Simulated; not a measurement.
# As4S8Na4, r2SCAN: a self-consistent calculation at fixed positions

Program: an electronic-structure code (development build), plane waves with its own PAW datasets. The cell is strained, with displaced atoms. It was generated, and needn't be a real material.

## Input

Lengths are in Å, energies in eV and positions fractional. Keys for the starting density, mixing and convergence are left out.

```yaml
crystal:
  lattice:
    - [5.820612, 0.16261, -0.009159]
    - [0.313329, 10.858996, 0.588119]
    - [-0.293916, 0.282247, 5.267687]
  atoms:
    - { symbol: As, position: [0.46647, 0.144117, 0.780821] }
    - { symbol: As, position: [0.545856, 0.646695, 0.732658] }
    - { symbol: As, position: [0.541691, 0.848212, 0.2195] }
    - { symbol: As, position: [0.463823, 0.359538, 0.26993] }
    - { symbol: S, position: [0.52097, 0.166349, 0.36714] }
    - { symbol: S, position: [0.477654, 0.660378, 0.124987] }
    - { symbol: S, position: [0.480073, 0.840805, 0.612491] }
    - { symbol: S, position: [0.526483, 0.344717, 0.872008] }
    - { symbol: Na, position: [0.006865, 0.122677, 0.262028] }
    - { symbol: Na, position: [0.994973, 0.629374, 0.216768] }
    - { symbol: Na, position: [0.989236, 0.876244, 0.727843] }
    - { symbol: Na, position: [0.006145, 0.366075, 0.778646] }
    - { symbol: S, position: [0.098411, 0.385439, 0.280514] }
    - { symbol: S, position: [0.907827, 0.868773, 0.220683] }
    - { symbol: S, position: [0.922176, 0.632562, 0.714776] }
    - { symbol: S, position: [0.075803, 0.113533, 0.784226] }
kpoints:
  mp_grid: { grid: [3, 2, 4], shift: [0.0, 0.5, 0.0] }
magnetization:
  spin_polarized: false
scf:
  occupations: { method: fermi_dirac }
  lower_state_search: "off"
hamiltonian:
  pseudopotentials: { kind: paw }
  xc: r2scan
basis:
  ecutwfc: 500
```

## Result

- Free energy: -32668.5815 eV per cell, -2041.7863 eV per atom (its zero depends on the PAW datasets)
- Energy extrapolated to zero smearing: -32668.5813 eV per cell
- Valence electrons: 144
- k-points at the start of the run: 12
- Spin: not polarised

Electrons near each atom are the smooth valence density's integral over a sphere (radii in Å: As 1.40, S 1.32, Na 1.40). The spheres may overlap, only waves up to 11 Å⁻¹ are summed, and the values aren't ionic charges.

| Atom | Electrons |
|---|---|
| As 1 | 14.11 |
| As 2 | 14.47 |
| As 3 | 14.51 |
| As 4 | 14.55 |
| S 5 | 5.60 |
| S 6 | 5.58 |
| S 7 | 5.64 |
| S 8 | 5.48 |
| Na 9 | 8.33 |
| Na 10 | 8.41 |
| Na 11 | 8.38 |
| Na 12 | 8.34 |
| S 13 | 5.50 |
| S 14 | 5.48 |
| S 15 | 5.45 |
| S 16 | 5.36 |

Long-wave Fourier components of the smooth valence density, as the integral over the cell of the density times exp(-iG·r), in electrons:

| h k l | d, Å | Re | Im |
|---|---|---|---|
| 0 1 0 | 10.797 | -0.22 | 1.54 |
| 1 0 0 | 5.802 | -20.7 | 1.61 |
| 0 2 0 | 5.399 | -21.6 | 0.20 |
| 1 1 0 | 5.251 | -14.1 | 0.86 |
| 0 0 1 | 5.244 | 3.10 | -0.42 |
| 1 -1 0 | 4.982 | 16.6 | 0.45 |
| 0 1 1 | 4.933 | -1.87 | 0.99 |
| 0 1 -1 | 4.527 | -2.86 | -1.66 |
| 1 2 0 | 4.083 | 17.7 | -2.50 |
| 1 0 -1 | 4.016 | 0.81 | -0.63 |
| 0 2 1 | 3.985 | 20.1 | -1.19 |
| 1 -2 0 | 3.834 | 16.5 | -1.00 |
| 1 -1 -1 | 3.815 | -11.6 | 0.88 |
| 1 0 1 | 3.776 | -1.41 | 0.85 |

This state isn't known to be the ground state.
